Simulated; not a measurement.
# Tl2F2In4, a composed functional: a self-consistent calculation at fixed positions

Program: an electronic-structure code (development build), plane waves with its own PAW datasets. The cell is disordered. It was generated, and needn't be a real material.

## Input

Lengths are in Å, energies in eV and positions fractional. Keys for the starting density, mixing and convergence are left out.

```yaml
crystal:
  lattice:
    - [7.356678, 0.299002, -0.577427]
    - [-1.132, 5.656572, 0.580047]
    - [-0.507823, -0.192704, 4.989161]
  atoms:
    - { symbol: Tl, position: [0.120796, 0.446401, 0.913851] }
    - { symbol: Tl, position: [0.769238, 0.175607, 0.169684] }
    - { symbol: F, position: [0.935152, 0.587131, 0.33976] }
    - { symbol: F, position: [0.58561, 0.013776, 0.704874] }
    - { symbol: In, position: [0.258017, 0.848819, 0.335731] }
    - { symbol: In, position: [0.965602, 0.927751, 0.71696] }
    - { symbol: In, position: [0.588161, 0.64768, 0.055288] }
    - { symbol: In, position: [0.403791, 0.361834, 0.532447] }
kpoints:
  mp_grid: { grid: [3, 3, 4], shift: [0.0, 0.5, 0.5] }
magnetization:
  spin_polarized: false
scf:
  occupations: { method: fermi_dirac }
  lower_state_search: "off"
hamiltonian:
  pseudopotentials: { kind: paw }
  xc: { exchange: b88, correlation: lda }
basis:
  ecutwfc: 420
```

## Result

- Free energy: -47496.4864 eV per cell, -5937.0608 eV per atom (its zero depends on the PAW datasets)
- Energy extrapolated to zero smearing: -47496.4175 eV per cell
- Valence electrons: 92
- k-points at the start of the run: 18
- Spin: not polarised

Electrons near each atom are the smooth valence density's integral over a sphere (radii in Å: Tl 1.40, F 0.96, In 1.40). The spheres may overlap, only waves up to 11 Å⁻¹ are summed, and the values aren't ionic charges.

| Atom | Electrons |
|---|---|
| Tl 1 | 11.29 |
| Tl 2 | 11.24 |
| F 3 | 6.66 |
| F 4 | 6.66 |
| In 5 | 11.35 |
| In 6 | 11.34 |
| In 7 | 11.35 |
| In 8 | 11.38 |

Long-wave Fourier components of the smooth valence density, as its integral over the cell times exp(-iG·r), in electrons:

| h k l | d, Å | Re | Im |
|---|---|---|---|
| 1 0 0 | 7.181 | 1.41 | 0.05 |
| 0 1 0 | 5.712 | -1.79 | 3.87 |
| 0 0 1 | 4.929 | 0.29 | -3.05 |
| 1 -1 0 | 4.841 | -1.61 | 5.03 |
| 1 0 -1 | 4.430 | 0.20 | 8.21 |
| 1 1 0 | 4.174 | 5.65 | 11.3 |
| 0 1 1 | 3.836 | -3.53 | 8.06 |
| 1 0 1 | 3.776 | 5.29 | 13.1 |
| 1 -1 -1 | 3.769 | 5.12 | 3.18 |
| 0 1 -1 | 3.636 | -11.7 | -5.52 |
| 2 0 0 | 3.591 | 5.65 | -2.25 |
| 1 1 -1 | 3.282 | 12.9 | -2.64 |
| 2 -1 0 | 3.271 | -12.4 | -3.48 |
| 1 -1 1 | 3.207 | -7.98 | 30.7 |

This state isn't known to be the ground state.
